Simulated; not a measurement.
# Cm4Cl12, PBE: a self-consistent calculation at fixed positions

Program: an electronic-structure code (development build), plane waves with its own PAW datasets. The cell is strained, with displaced atoms. It was generated, and needn't be a real material.

## Input

Lengths are in Å, energies in eV and positions fractional. Keys for the starting density, mixing and convergence are left out.

```yaml
crystal:
  lattice:
    - [3.675593, 6.384172, -0.004992]
    - [-3.679124, 6.386211, 0.004011]
    - [-0.010218, -0.000643, 8.350785]
  atoms:
    - { symbol: Cm, position: [0.273665, 0.355334, 0.145907] }
    - { symbol: Cm, position: [0.335817, 0.338029, 0.596454] }
    - { symbol: Cm, position: [0.683996, 0.615263, 0.389848] }
    - { symbol: Cm, position: [0.693378, 0.654466, 0.866765] }
    - { symbol: Cl, position: [0.391621, 0.888016, 0.114605] }
    - { symbol: Cl, position: [0.375494, 0.926261, 0.624629] }
    - { symbol: Cl, position: [0.075854, 0.279471, 0.372824] }
    - { symbol: Cl, position: [0.085471, 0.297034, 0.871378] }
    - { symbol: Cl, position: [0.70144, 0.404568, 0.103055] }
    - { symbol: Cl, position: [0.745098, 0.348222, 0.621221] }
    - { symbol: Cl, position: [0.563627, 0.123841, 0.359635] }
    - { symbol: Cl, position: [0.618953, 0.079623, 0.852112] }
    - { symbol: Cl, position: [0.929046, 0.690457, 0.104724] }
    - { symbol: Cl, position: [0.903513, 0.726229, 0.625825] }
    - { symbol: Cl, position: [0.32443, 0.614208, 0.366459] }
    - { symbol: Cl, position: [0.280559, 0.651964, 0.859004] }
kpoints:
  mp_grid: { grid: [3, 3, 2], shift: [0.5, 0.5, 0.5] }
magnetization:
  spin_polarized: false
scf:
  occupations: { method: fermi_dirac }
  lower_state_search: "off"
hamiltonian:
  pseudopotentials: { kind: paw }
  xc: pbe
basis:
  ecutwfc: 420
```

## Result

- Free energy: -77742.0323 eV per cell, -4858.8770 eV per atom (its zero depends on the PAW datasets)
- Energy extrapolated to zero smearing: -77740.5353 eV per cell
- Valence electrons: 156
- k-points at the start of the run: 9
- Spin: not polarised

Electrons near each atom are the smooth valence density's integral over a sphere (radii in Å: Cm 1.40, Cl 1.28). The spheres may overlap, only waves up to 11 Å⁻¹ are summed, and the values aren't ionic charges.

| Atom | Electrons |
|---|---|
| Cm 1 | 15.42 |
| Cm 2 | 15.35 |
| Cm 3 | 15.38 |
| Cm 4 | 15.34 |
| Cl 5 | 6.20 |
| Cl 6 | 6.21 |
| Cl 7 | 6.30 |
| Cl 8 | 6.24 |
| Cl 9 | 6.25 |
| Cl 10 | 6.25 |
| Cl 11 | 6.31 |
| Cl 12 | 6.20 |
| Cl 13 | 6.29 |
| Cl 14 | 6.22 |
| Cl 15 | 6.29 |
| Cl 16 | 6.17 |

Long-wave Fourier components of the smooth valence density, as its integral over the cell times exp(-iG·r), in electrons:

| h k l | d, Å | Re | Im |
|---|---|---|---|
| 0 0 1 | 8.351 | -4.14 | 0.09 |
| 1 1 0 | 6.385 | -33.7 | -5.38 |
| 0 1 0 | 6.375 | -39.8 | -2.32 |
| 1 0 0 | 6.372 | -25.2 | -0.92 |
| 1 1 -1 | 5.073 | -2.48 | -2.04 |
| 0 1 1 | 5.072 | -3.62 | 13.4 |
| 1 1 1 | 5.072 | -3.34 | -1.49 |
| 1 0 -1 | 5.071 | 13.6 | 0.59 |
| 0 1 -1 | 5.062 | 6.92 | 0.59 |
| 1 0 1 | 5.060 | -0.74 | 1.28 |
| 0 0 2 | 4.175 | 1.42 | 0.90 |
| 1 2 0 | 3.685 | 23.8 | 8.43 |
| 2 1 0 | 3.683 | 25.1 | 2.28 |
| 1 -1 0 | 3.677 | 21.4 | -2.98 |

This state isn't known to be the ground state.
